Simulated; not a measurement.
# NiO2H2, a composed functional: a self-consistent calculation at fixed positions

Program: an electronic-structure code (development build), plane waves with its own PAW datasets. The cell is strained, with displaced atoms. It was generated, and needn't be a real material.

## Input

Lengths are in Å, energies in eV and positions fractional. Keys for the starting density, mixing and convergence are left out.

```yaml
crystal:
  lattice:
    - [3.188417, 0.039492, 0.051785]
    - [-1.560007, 2.634013, 0.081753]
    - [0.076284, 0.183101, 4.850553]
  atoms:
    - { symbol: Ni, position: [0.011395, 0.001913, 0.998025], spin: 2.0 }
    - { symbol: O, position: [0.327404, 0.665979, 0.213641] }
    - { symbol: O, position: [0.6625, 0.320412, 0.776465] }
    - { symbol: H, position: [0.315095, 0.664403, 0.453171] }
    - { symbol: H, position: [0.671628, 0.317282, 0.542889] }
kpoints:
  mp_grid: { grid: [4, 4, 2], shift: [0, 0, 0] }
magnetization:
  spin_polarized: true
scf:
  occupations: { method: methfessel_paxton, width: 0.0195 }
hamiltonian:
  pseudopotentials: { kind: paw }
  xc:
    exchange: pbe
    correlation: pbe
    exx: { coeff: 0.312, omega: 0.334 }
basis:
  ecutwfc: 420
```

## Result

The hybrid ran on the mesh above. Its free energy and density were then corrected to a 6×7×4 mesh, by adding the change that a PBE run showed between the two meshes.

- Free energy: -7003.4522 eV per cell, -1400.6904 eV per atom (its zero depends on the PAW datasets)
- Valence electrons: 32
- k-points at the start of the run: 20
- Spin: collinear
- Total spin moment of the cell: about 2.0 μB

Electrons near each atom are the smooth valence density's integral over a sphere (radii in Å: Ni 1.38, O 0.95, H 0.66). The spheres may overlap, only waves up to 11 Å⁻¹ are summed, and the values aren't ionic charges. The spin moments are the program's own, from other spheres that don't overlap.

| Atom | Electrons | Spin moment, μB |
|---|---|---|
| Ni 1 | 17.48 | 1.74 |
| O 2 | 5.75 | 0.07 |
| O 3 | 5.76 | 0.07 |
| H 4 | 0.68 | 0.00 |
| H 5 | 0.72 | 0.00 |

Long-wave Fourier components of the smooth valence density, as its integral over the cell times exp(-iG·r), in electrons:

| h k l | d, Å | Re | Im |
|---|---|---|---|
| 0 0 1 | 4.837 | 16.5 | 0.25 |
| 1 0 0 | 2.759 | 8.30 | -1.07 |
| 1 -1 0 | 2.702 | 7.76 | -0.71 |
| 0 1 0 | 2.647 | 8.44 | -0.34 |
| 1 0 1 | 2.469 | 4.94 | -1.19 |
| 0 0 2 | 2.419 | 5.51 | -0.13 |
| 0 1 1 | 2.402 | 18.3 | 0.47 |
| 1 -1 -1 | 2.373 | 5.18 | -0.57 |
| 1 -1 1 | 2.345 | 17.7 | -0.45 |
| 1 0 -1 | 2.330 | 17.7 | -0.97 |
| 0 1 -1 | 2.250 | 4.90 | -0.35 |
| 1 0 2 | 1.882 | 10.8 | -0.40 |
| 0 1 2 | 1.859 | 13.5 | 0.52 |
| 1 -1 -2 | 1.815 | 10.6 | -0.89 |

This state isn't known to be the ground state.
